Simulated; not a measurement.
# W2O8Cd2, r2SCAN: a self-consistent calculation at fixed positions

Program: an electronic-structure code (development build), plane waves with its own PAW datasets. The cell matches entry 1530434 of the Crystallography Open Database, at 1.035 times its volume per atom.

## Input

Lengths are in Å, energies in eV and positions fractional. Keys for the starting density, mixing and convergence are left out.

```yaml
crystal:
  lattice:
    - [5.07033079, 0.0, 0.0]
    - [-0.13117319, 5.14654253, 0.0]
    - [0.0, 0.0, 5.93308606]
  atoms:
    - { symbol: W, position: [0.0, 0.25, 0.1784] }
    - { symbol: W, position: [0.0, 0.75, 0.8216] }
    - { symbol: O, position: [0.2037, 0.4474, 0.9033] }
    - { symbol: O, position: [0.7963, 0.0526, 0.9033] }
    - { symbol: O, position: [0.7963, 0.5526, 0.0967] }
    - { symbol: O, position: [0.2037, 0.9474, 0.0967] }
    - { symbol: O, position: [0.2429, 0.3874, 0.3719] }
    - { symbol: O, position: [0.7571, 0.1126, 0.3719] }
    - { symbol: O, position: [0.7571, 0.6126, 0.6281] }
    - { symbol: O, position: [0.2429, 0.8874, 0.6281] }
    - { symbol: Cd, position: [0.5, 0.75, 0.3018] }
    - { symbol: Cd, position: [0.5, 0.25, 0.6982] }
kpoints:
  mp_grid: { grid: [4, 4, 3], shift: [0.0, 0.0, 0.5] }
magnetization:
  spin_polarized: false
scf:
  occupations: { method: cold, width: 0.0728 }
  lower_state_search: "off"
hamiltonian:
  pseudopotentials: { kind: paw }
  xc: r2scan
basis:
  ecutwfc: 500
```

## Result

- Free energy: -41883.5419 eV per cell, -3490.2952 eV per atom (its zero depends on the PAW datasets)
- Energy extrapolated to zero smearing: -41883.5419 eV per cell
- Valence electrons: 116
- k-points at the start of the run: 20
- Spin: not polarised

Electrons near each atom are the smooth valence density's integral over a sphere (radii in Å: W 1.40, O 0.95, Cd 1.40). The spheres may overlap, only waves up to 11 Å⁻¹ are summed, and the values aren't ionic charges.

| Atom | Electrons |
|---|---|
| W 1 | 13.27 |
| W 2 | 13.27 |
| O 3 | 5.77 |
| O 4 | 5.77 |
| O 5 | 5.77 |
| O 6 | 5.77 |
| O 7 | 5.75 |
| O 8 | 5.75 |
| O 9 | 5.75 |
| O 10 | 5.75 |
| Cd 11 | 18.62 |
| Cd 12 | 18.62 |

Long-wave Fourier components of the smooth valence density, as its integral over the cell times exp(-iG·r), in electrons:

| h k l | d, Å | Re | Im |
|---|---|---|---|
| 0 0 1 | 5.933 | 1.42 | 0.00 |
| 1 0 0 | 5.069 | -5.57 | 0.00 |
| 0 1 1 | 3.888 | 7.37 | 0.00 |
| 0 1 -1 | 3.888 | -7.37 | 0.00 |
| 1 0 1 | 3.854 | 21.6 | 0.00 |
| 1 0 -1 | 3.854 | 21.6 | 0.00 |
| 1 -1 1 | 3.114 | 39.2 | 0.00 |
| 1 -1 -1 | 3.114 | -39.2 | 0.00 |
| 1 1 1 | 3.057 | -37.6 | 0.00 |
| 1 1 -1 | 3.057 | 37.6 | 0.00 |
| 0 0 2 | 2.966 | -24.5 | 0.00 |
| 0 2 0 | 2.573 | -20.7 | 0.00 |
| 0 1 2 | 2.570 | -8.55 | 0.00 |
| 0 1 -2 | 2.570 | 8.55 | 0.00 |

This state isn't known to be the ground state.
